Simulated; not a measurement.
# Zr6Tl6, PBEsol: a self-consistent calculation at fixed positions

Program: an electronic-structure code (development build), plane waves with its own PAW datasets. The cell is a known structure type with other elements put in, then strained and with its atoms displaced. It was generated, and needn't be a real material.

## Input

Lengths are in Å, energies in eV and positions fractional. Keys for the starting density, mixing and convergence are left out.

```yaml
crystal:
  lattice:
    - [3.740198, 0.042488, 0.055784]
    - [1.810794, -5.29985, -0.088286]
    - [-0.20713, -0.309054, -13.541451]
  atoms:
    - { symbol: Zr, position: [0.050871, 0.828627, 0.9067] }
    - { symbol: Zr, position: [0.885643, 0.204833, 0.39893] }
    - { symbol: Zr, position: [0.985321, 0.129508, 0.105356] }
    - { symbol: Zr, position: [0.01763, 0.864779, 0.62347] }
    - { symbol: Zr, position: [0.324957, 0.215431, 0.748612] }
    - { symbol: Zr, position: [0.560564, 0.785852, 0.247611] }
    - { symbol: Tl, position: [0.577065, 0.613716, 0.752615] }
    - { symbol: Tl, position: [0.340589, 0.34583, 0.246114] }
    - { symbol: Tl, position: [0.695601, 0.710438, 0.483698] }
    - { symbol: Tl, position: [0.38061, 0.237343, 0.965402] }
    - { symbol: Tl, position: [0.267171, 0.301292, 0.536437] }
    - { symbol: Tl, position: [0.580798, 0.735826, 0.067558] }
kpoints:
  mp_grid: { grid: [5, 4, 2], shift: [0.5, 0.5, 0.5] }
magnetization:
  spin_polarized: false
scf:
  occupations: { method: fermi_dirac, width: 0.0379 }
  lower_state_search: "off"
hamiltonian:
  pseudopotentials: { kind: paw }
  xc: pbesol
basis:
  ecutwfc: 420
```

## Result

- Free energy: -92538.8795 eV per cell, -7711.5733 eV per atom (its zero depends on the PAW datasets)
- Energy extrapolated to zero smearing: -92538.8418 eV per cell
- Valence electrons: 150
- k-points at the start of the run: 20
- Spin: not polarised

Electrons near each atom are the smooth valence density's integral over a sphere (radii in Å: Zr 1.40, Tl 1.40). The spheres may overlap, only waves up to 11 Å⁻¹ are summed, and the values aren't ionic charges.

| Atom | Electrons |
|---|---|
| Zr 1 | 10.02 |
| Zr 2 | 10.17 |
| Zr 3 | 10.30 |
| Zr 4 | 10.21 |
| Zr 5 | 10.05 |
| Zr 6 | 10.15 |
| Tl 7 | 11.65 |
| Tl 8 | 11.64 |
| Tl 9 | 11.63 |
| Tl 10 | 11.64 |
| Tl 11 | 11.73 |
| Tl 12 | 11.78 |

Long-wave Fourier components of the smooth valence density, as its integral over the cell times exp(-iG·r), in electrons:

| h k l | d, Å | Re | Im |
|---|---|---|---|
| 0 0 1 | 13.527 | 0.77 | -0.37 |
| 0 0 2 | 6.763 | 5.51 | -8.10 |
| 0 1 0 | 5.316 | 3.98 | -2.13 |
| 0 1 1 | 5.024 | 1.34 | 1.95 |
| 0 1 -1 | 4.875 | 13.5 | 3.24 |
| 0 0 3 | 4.509 | -3.88 | -1.54 |
| 0 1 2 | 4.272 | 13.6 | -4.18 |
| 0 1 -2 | 4.093 | 1.57 | 2.70 |
| 1 0 0 | 3.551 | -12.0 | -6.44 |
| 0 1 3 | 3.516 | 3.22 | -1.52 |
| 1 1 0 | 3.503 | -12.7 | -6.03 |
| 1 0 -1 | 3.471 | -15.3 | -9.28 |
| 1 1 -1 | 3.402 | 13.5 | -2.40 |
| 1 0 1 | 3.399 | 1.25 | -2.64 |

This state isn't known to be the ground state.
